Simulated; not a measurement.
# ZnO2, PBE: a self-consistent calculation at fixed positions

Program: an electronic-structure code (development build), plane waves with its own PAW datasets. The system is an isolated atom, molecule or cluster in a periodic box.

## Input

Lengths are in Å, energies in eV and positions fractional. Keys for the starting density, mixing and convergence are left out.

```yaml
crystal:
  lattice:
    - [11.710473, 0.0, 0.0]
    - [0.0, 12.039947, 0.0]
    - [0.0, 0.0, 13.104094]
  atoms:
    - { symbol: Zn, position: [0.498713384, 0.499772232, 0.501352453] }
    - { symbol: O, position: [0.443044034, 0.569079921, 0.395926276] }
    - { symbol: O, position: [0.556955966, 0.430920079, 0.604073724] }
kpoints:
  mp_grid: { grid: [1, 1, 1], shift: [0.0, 0.0, 0.0] }
magnetization:
  spin_polarized: false
scf:
  occupations: { method: fermi_dirac }
  lower_state_search: "off"
hamiltonian:
  pseudopotentials: { kind: paw }
  xc: pbe
basis:
  ecutwfc: 420
```

## Result

- Free energy: -4446.7797 eV per cell, -1482.2599 eV per atom (its zero depends on the PAW datasets)
- Energy extrapolated to zero smearing: -4446.6403 eV per cell
- Valence electrons: 24
- k-points at the start of the run: 1
- Spin: not polarised

Electrons near each atom are the smooth valence density's integral over a sphere (radii in Å: Zn 1.40, O 0.95). The spheres may overlap, only waves up to 11 Å⁻¹ are summed, and the values aren't ionic charges.

| Atom | Electrons |
|---|---|
| Zn 1 | 12.21 |
| O 2 | 5.38 |
| O 3 | 5.39 |

Long-wave Fourier components of the smooth valence density, as its integral over the cell times exp(-iG·r), in electrons:

| h k l | d, Å | Re | Im |
|---|---|---|---|
| 0 0 1 | 13.104 | -20.9 | 0.10 |
| 0 1 0 | 12.040 | -22.3 | -0.02 |
| 1 0 0 | 11.710 | -22.6 | -0.09 |
| 0 1 1 | 8.866 | 22.7 | -0.08 |
| 0 1 -1 | 8.866 | 16.4 | 0.11 |
| 1 0 1 | 8.732 | 17.2 | -0.01 |
| 1 0 -1 | 8.732 | 22.4 | 0.18 |
| 1 1 0 | 8.395 | 22.8 | 0.10 |
| 1 -1 0 | 8.395 | 19.3 | 0.07 |
| 1 1 1 | 7.069 | -20.5 | -0.01 |
| 1 1 -1 | 7.069 | -19.4 | -0.19 |
| 1 -1 1 | 7.069 | -12.0 | 0.02 |
| 1 -1 -1 | 7.069 | -22.3 | -0.16 |
| 0 0 2 | 6.552 | 13.5 | -0.18 |

This state isn't known to be the ground state.
